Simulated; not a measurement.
# Au2O2K6, r2SCAN: a self-consistent calculation at fixed positions

Program: an electronic-structure code (development build), plane waves with its own PAW datasets. The cell is a slab in vacuum. It was generated, and needn't be a real material.

## Input

Lengths are in Å, energies in eV and positions fractional. Keys for the starting density, mixing and convergence are left out.

```yaml
crystal:
  lattice:
    - [5.305881, 0.0, 0.0]
    - [0.087044, -5.09149, 0.0]
    - [0.0, 0.0, 24.94003201]
  atoms:
    - { symbol: Au, position: [0.012048, 0.994983, 0.34399402] }
    - { symbol: Au, position: [0.963477, 0.107109, 0.55190916] }
    - { symbol: O, position: [0.49108, 0.547793, 0.4464405] }
    - { symbol: O, position: [0.434077, 0.637913, 0.65918248] }
    - { symbol: K, position: [0.988819, 0.545348, 0.44711795] }
    - { symbol: K, position: [0.982006, 0.641064, 0.65506979] }
    - { symbol: K, position: [0.50069, 0.512354, 0.34081753] }
    - { symbol: K, position: [0.448358, 0.608477, 0.55307964] }
    - { symbol: K, position: [0.461362, 0.089537, 0.44594464] }
    - { symbol: K, position: [0.414827, 0.152574, 0.65763939] }
kpoints:
  mp_grid: { grid: [4, 4, 1], shift: [0.5, 0.5, 0.0] }
magnetization:
  spin_polarized: false
scf:
  occupations: { method: fermi_dirac }
  lower_state_search: "off"
hamiltonian:
  pseudopotentials: { kind: paw }
  xc: r2scan
efield:
  axis: 3
  dipole_correction: true
basis:
  ecutwfc: 500
```

## Result

- Free energy: -36720.7665 eV per cell, -3672.0767 eV per atom (its zero depends on the PAW datasets)
- Energy extrapolated to zero smearing: -36720.7624 eV per cell
- Valence electrons: 104
- k-points at the start of the run: 8
- Spin: not polarised

Electrons near each atom are the smooth valence density's integral over a sphere (radii in Å: Au 1.40, O 0.95, K 1.40). The spheres may overlap, only waves up to 11 Å⁻¹ are summed, and the values aren't ionic charges.

| Atom | Electrons |
|---|---|
| Au 1 | 17.78 |
| Au 2 | 17.80 |
| O 3 | 5.58 |
| O 4 | 5.56 |
| K 5 | 7.87 |
| K 6 | 7.90 |
| K 7 | 7.83 |
| K 8 | 7.87 |
| K 9 | 7.93 |
| K 10 | 7.90 |

Long-wave Fourier components of the smooth valence density, as its integral over the cell times exp(-iG·r), in electrons:

| h k l | d, Å | Re | Im |
|---|---|---|---|
| 0 0 1 | 24.940 | -77.2 | -2.19 |
| 0 0 2 | 12.470 | 19.9 | 1.50 |
| 0 0 3 | 8.313 | 21.2 | 2.00 |
| 0 0 4 | 6.235 | -20.8 | -5.45 |
| 1 0 0 | 5.305 | 7.86 | -6.60 |
| 1 0 1 | 5.189 | -3.54 | -3.18 |
| 1 0 -1 | 5.189 | -8.41 | 10.4 |
| 0 1 0 | 5.091 | 5.49 | -0.17 |
| 0 1 1 | 4.989 | -4.43 | -4.51 |
| 0 1 -1 | 4.989 | -2.41 | 9.11 |
| 0 0 5 | 4.988 | -5.49 | 6.14 |
| 1 0 2 | 4.882 | -0.08 | 6.01 |
| 1 0 -2 | 4.882 | 3.50 | -0.97 |
| 0 1 2 | 4.714 | -1.27 | -2.20 |

This state isn't known to be the ground state.
